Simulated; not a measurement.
# YNaSe2, PBE: a self-consistent calculation at fixed positions

Program: an electronic-structure code (development build), plane waves with its own PAW datasets. The cell is a known structure type with other elements put in, then strained and with its atoms displaced. It was generated, and needn't be a real material.

## Input

Lengths are in Å, energies in eV and positions fractional. Keys for the starting density, mixing and convergence are left out.

```yaml
crystal:
  lattice:
    - [4.149019, 0.117574, 0.035313]
    - [-1.972687, 3.488285, 0.033247]
    - [-1.981521, 1.221856, 6.77869]
  atoms:
    - { symbol: "Y", position: [0.503752, 0.525093, 0.459282] }
    - { symbol: Na, position: [0.975378, 0.060279, 0.976532] }
    - { symbol: Se, position: [0.281847, 0.714104, 0.757544] }
    - { symbol: Se, position: [0.795098, 0.203086, 0.309143] }
kpoints:
  mp_grid: { grid: [5, 5, 3], shift: [0.5, 0.5, 0.0] }
magnetization:
  spin_polarized: false
scf:
  occupations: { method: cold, width: 0.1695 }
  lower_state_search: "off"
hamiltonian:
  pseudopotentials: { kind: paw }
  xc: pbe
basis:
  ecutwfc: 420
```

## Result

- Free energy: -16278.6898 eV per cell, -4069.6725 eV per atom (its zero depends on the PAW datasets)
- Energy extrapolated to zero smearing: -16278.6898 eV per cell
- Valence electrons: 52
- k-points at the start of the run: 38
- Spin: not polarised

Electrons near each atom are the smooth valence density's integral over a sphere (radii in Å: Y 1.40, Na 1.40, Se 1.40). The spheres may overlap, only waves up to 11 Å⁻¹ are summed, and the values aren't ionic charges.

| Atom | Electrons |
|---|---|
| Y 1 | 9.01 |
| Na 2 | 8.34 |
| Se 3 | 15.07 |
| Se 4 | 15.37 |

Long-wave Fourier components of the smooth valence density, as the integral over the cell of the density times exp(-iG·r), in electrons:

| h k l | d, Å | Re | Im |
|---|---|---|---|
| 0 0 1 | 6.777 | -5.32 | 0.06 |
| 1 0 0 | 3.628 | 1.70 | 1.03 |
| 0 1 0 | 3.473 | 1.35 | -1.46 |
| 1 -1 -1 | 3.441 | 2.46 | 2.74 |
| 1 0 -1 | 3.419 | -10.8 | -0.84 |
| 0 0 2 | 3.388 | -8.56 | 14.1 |
| 0 1 1 | 3.374 | -10.7 | -2.23 |
| 1 -1 0 | 3.302 | -8.63 | 15.5 |
| 1 0 1 | 3.016 | 30.9 | -6.19 |
| 1 -1 -2 | 2.878 | 31.5 | -2.00 |
| 0 1 -1 | 2.868 | 28.7 | 4.17 |
| 0 1 2 | 2.709 | 7.75 | -3.02 |
| 1 0 -2 | 2.686 | 7.92 | 2.41 |
| 1 -1 1 | 2.648 | 4.33 | -0.84 |

This state isn't known to be the ground state.
